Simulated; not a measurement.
# LiIrF5, PBE: a self-consistent calculation at fixed positions

Program: an electronic-structure code (development build), plane waves with its own PAW datasets. The cell is a crystal's, with a point defect. It was generated, and needn't be a real material.

## Input

Lengths are in Å, energies in eV and positions fractional. Keys for the starting density, mixing and convergence are left out.

```yaml
crystal:
  lattice:
    - [2.57958, 4.413523, -0.00348]
    - [-2.598824, 4.424633, 0.015947]
    - [-2.609842, 1.485037, 4.583718]
  atoms:
    - { symbol: Li, position: [0.484131, 0.03591, 0.486051] }
    - { symbol: Ir, position: [0.988982, 0.967805, 0.000302] }
    - { symbol: F, position: [0.236273, 0.133933, 0.769191] }
    - { symbol: F, position: [0.611691, 0.457926, 0.768513] }
    - { symbol: F, position: [0.766664, 0.855318, 0.284113] }
    - { symbol: F, position: [0.369818, 0.509218, 0.25193] }
    - { symbol: F, position: [0.10242, 0.147715, 0.235308] }
kpoints:
  mp_grid: { grid: [4, 5, 4], shift: [0.0, 0.5, 0.5] }
magnetization:
  spin_polarized: false
scf:
  occupations: { method: fermi_dirac }
  lower_state_search: "off"
hamiltonian:
  pseudopotentials: { kind: paw }
  xc: pbe
basis:
  ecutwfc: 420
```

## Result

- Free energy: -16178.9942 eV per cell, -2311.2849 eV per atom (its zero depends on the PAW datasets)
- Energy extrapolated to zero smearing: -16178.8667 eV per cell
- Valence electrons: 55
- k-points at the start of the run: 40
- Spin: not polarised

Electrons near each atom are the smooth valence density's integral over a sphere (radii in Å: Li 1.40, Ir 1.40, F 0.96). The spheres may overlap, only waves up to 11 Å⁻¹ are summed, and the values aren't ionic charges.

| Atom | Electrons |
|---|---|
| Li 1 | 3.20 |
| Ir 2 | 15.97 |
| F 3 | 6.66 |
| F 4 | 6.66 |
| F 5 | 6.68 |
| F 6 | 6.72 |
| F 7 | 6.58 |

Long-wave Fourier components of the smooth valence density, as its integral over the cell times exp(-iG·r), in electrons:

| h k l | d, Å | Re | Im |
|---|---|---|---|
| 0 0 1 | 4.572 | 11.3 | -6.56 |
| 0 1 1 | 4.265 | 16.0 | -2.68 |
| 1 0 0 | 4.235 | 7.33 | -3.68 |
| 1 1 0 | 4.203 | 11.2 | -1.32 |
| 1 0 -1 | 3.747 | 13.3 | 4.36 |
| 0 1 0 | 3.735 | 12.6 | -3.98 |
| 1 1 1 | 3.719 | 23.1 | 1.90 |
| 0 1 2 | 2.732 | 9.91 | 7.12 |
| 1 0 1 | 2.712 | 10.4 | -5.16 |
| 1 1 -1 | 2.705 | 3.11 | -1.04 |
| 1 -1 -1 | 2.589 | -4.56 | 3.35 |
| 1 2 1 | 2.565 | 0.83 | 6.16 |
| 2 1 0 | 2.556 | -3.07 | -1.79 |
| 1 0 -2 | 2.342 | 9.82 | 5.43 |

This state isn't known to be the ground state.
